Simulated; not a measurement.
# Ba2CaWO6, PBEsol: a self-consistent calculation at fixed positions

Program: an electronic-structure code (development build), plane waves with its own PAW datasets. The cell matches entry 1563079 of the Crystallography Open Database, at 1.038 times its volume per atom.

## Input

Lengths are in Å, energies in eV and positions fractional. Keys for the starting density, mixing and convergence are left out.

```yaml
crystal:
  lattice:
    - [0.0, 6.01232, 0.0]
    - [6.01232, 0.0, 0.0]
    - [3.00616, 3.00616, -4.253756]
  atoms:
    - { symbol: Ba, position: [0.75, 0.25, 0.5] }
    - { symbol: Ba, position: [0.25, 0.75, 0.5] }
    - { symbol: Ca, position: [0.0, 0.0, 0.0] }
    - { symbol: W, position: [0.5, 0.5, 0.0] }
    - { symbol: O, position: [0.2733, 0.2733, 0.4534] }
    - { symbol: O, position: [0.7267, 0.7267, 0.5466] }
    - { symbol: O, position: [0.2793, 0.26188, 0.0] }
    - { symbol: O, position: [0.26188, 0.7207, 0.0] }
    - { symbol: O, position: [0.7207, 0.73812, 0.0] }
    - { symbol: O, position: [0.73812, 0.2793, 0.0] }
kpoints:
  mp_grid: { grid: [4, 4, 4], shift: [0.0, 0.0, 0.0] }
magnetization:
  spin_polarized: false
scf:
  occupations: { method: fermi_dirac }
  lower_state_search: "off"
hamiltonian:
  pseudopotentials: { kind: paw }
  xc: pbesol
basis:
  ecutwfc: 420
```

## Result

- Free energy: -27154.0177 eV per cell, -2715.4018 eV per atom (its zero depends on the PAW datasets)
- Energy extrapolated to zero smearing: -27154.0177 eV per cell
- Valence electrons: 80
- k-points at the start of the run: 14
- Spin: not polarised

Electrons near each atom are the smooth valence density's integral over a sphere (radii in Å: Ba 1.40, Ca 1.40, W 1.40, O 0.95). The spheres may overlap, only waves up to 11 Å⁻¹ are summed, and the values aren't ionic charges.

| Atom | Electrons |
|---|---|
| Ba 1 | 7.32 |
| Ba 2 | 7.32 |
| Ca 3 | 8.74 |
| W 4 | 13.33 |
| O 5 | 5.69 |
| O 6 | 5.69 |
| O 7 | 5.68 |
| O 8 | 5.68 |
| O 9 | 5.68 |
| O 10 | 5.68 |

Long-wave Fourier components of the smooth valence density, as the integral over the cell of the density times exp(-iG·r), in electrons:

| h k l | d, Å | Re | Im |
|---|---|---|---|
| 0 1 0 | 4.910 | -7.15 | 0.00 |
| 1 0 0 | 4.910 | -7.15 | 0.00 |
| 0 1 1 | 4.910 | -7.15 | 0.00 |
| 1 0 1 | 4.910 | -7.15 | 0.00 |
| 0 0 1 | 4.254 | 16.7 | 0.00 |
| 1 1 1 | 4.251 | 16.5 | 0.00 |
| 1 -1 0 | 4.251 | 16.5 | 0.00 |
| 1 1 0 | 3.007 | 11.2 | 0.00 |
| 1 -1 1 | 3.007 | 11.2 | 0.00 |
| 1 -1 -1 | 3.007 | 11.2 | 0.00 |
| 1 1 2 | 3.007 | 11.2 | 0.00 |
| 0 2 1 | 3.006 | 11.3 | 0.00 |
| 2 0 1 | 3.006 | 11.3 | 0.00 |
| 0 1 2 | 2.565 | 0.42 | 0.00 |

This state isn't known to be the ground state.
